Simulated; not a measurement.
# O6H6PtNa2, LDA: a self-consistent calculation at fixed positions

Program: an electronic-structure code (development build), plane waves with its own PAW datasets. The cell is a crystal's, with a point defect. It was generated, and needn't be a real material.

## Input

Lengths are in Å, energies in eV and positions fractional. Keys for the starting density, mixing and convergence are left out.

```yaml
crystal:
  lattice:
    - [2.780891, 5.030012, 0.209641]
    - [-2.89654, 5.096782, 0.085292]
    - [0.101403, 0.138858, 4.819617]
  atoms:
    - { symbol: O, position: [0.28746, 0.735091, 0.253296] }
    - { symbol: O, position: [0.988551, 0.309887, 0.253227] }
    - { symbol: H, position: [0.740032, 0.973397, 0.243691] }
    - { symbol: O, position: [0.708111, 0.257694, 0.740404] }
    - { symbol: O, position: [0.022316, 0.70479, 0.738758] }
    - { symbol: O, position: [0.267601, 0.020221, 0.750731] }
    - { symbol: Pt, position: [0.993692, 0.029349, 0.016203] }
    - { symbol: Na, position: [0.32559, 0.324484, 0.996781] }
    - { symbol: Na, position: [0.657802, 0.67485, 0.009243] }
    - { symbol: H, position: [0.340918, 0.819974, 0.399189] }
    - { symbol: H, position: [0.8418, 0.355208, 0.409712] }
    - { symbol: O, position: [0.814539, 0.850634, 0.401744] }
    - { symbol: H, position: [0.671438, 0.16793, 0.615135] }
    - { symbol: H, position: [0.136091, 0.641029, 0.597226] }
    - { symbol: H, position: [0.201005, 0.145612, 0.594755] }
kpoints:
  mp_grid: { grid: [4, 4, 4], shift: [0.0, 0.5, 0.0] }
magnetization:
  spin_polarized: false
scf:
  occupations: { method: gaussian, width: 0.0126 }
  lower_state_search: "off"
hamiltonian:
  pseudopotentials: { kind: paw }
  xc: lda
basis:
  ecutwfc: 420
```

## Result

- Free energy: -18599.3202 eV per cell, -1239.9547 eV per atom (its zero depends on the PAW datasets)
- Energy extrapolated to zero smearing: -18599.3202 eV per cell
- Valence electrons: 78
- k-points at the start of the run: 32
- Spin: not polarised

Electrons near each atom are the smooth valence density's integral over a sphere (radii in Å: O 0.95, H 0.66, Pt 1.40, Na 1.40). The spheres may overlap, only waves up to 11 Å⁻¹ are summed, and the values aren't ionic charges.

| Atom | Electrons |
|---|---|
| O 1 | 5.74 |
| O 2 | 5.76 |
| H 3 | 1.05 |
| O 4 | 5.86 |
| O 5 | 5.84 |
| O 6 | 5.82 |
| Pt 7 | 17.21 |
| Na 8 | 8.46 |
| Na 9 | 8.42 |
| H 10 | 0.91 |
| H 11 | 0.92 |
| O 12 | 5.66 |
| H 13 | 1.19 |
| H 14 | 1.40 |
| H 15 | 1.00 |

Long-wave Fourier components of the smooth valence density, as its integral over the cell times exp(-iG·r), in electrons:

| h k l | d, Å | Re | Im |
|---|---|---|---|
| 1 1 0 | 5.056 | 10.9 | -2.34 |
| 0 1 0 | 5.001 | 12.5 | 0.90 |
| 1 0 0 | 4.895 | 16.7 | -0.42 |
| 0 0 1 | 4.810 | 21.5 | 0.28 |
| 1 1 1 | 3.592 | 0.41 | -5.63 |
| 1 0 1 | 3.551 | 3.15 | -6.12 |
| 0 1 -1 | 3.484 | -1.30 | -7.45 |
| 0 1 1 | 3.450 | 7.16 | -2.80 |
| 1 1 -1 | 3.387 | 10.2 | -5.17 |
| 1 0 -1 | 3.322 | 2.07 | -0.52 |
| 1 2 0 | 2.930 | 9.95 | -4.94 |
| 2 1 0 | 2.866 | 9.03 | 1.45 |
| 1 -1 0 | 2.836 | 13.8 | 0.04 |
| 2 1 1 | 2.544 | 7.61 | -1.58 |

This state isn't known to be the ground state.
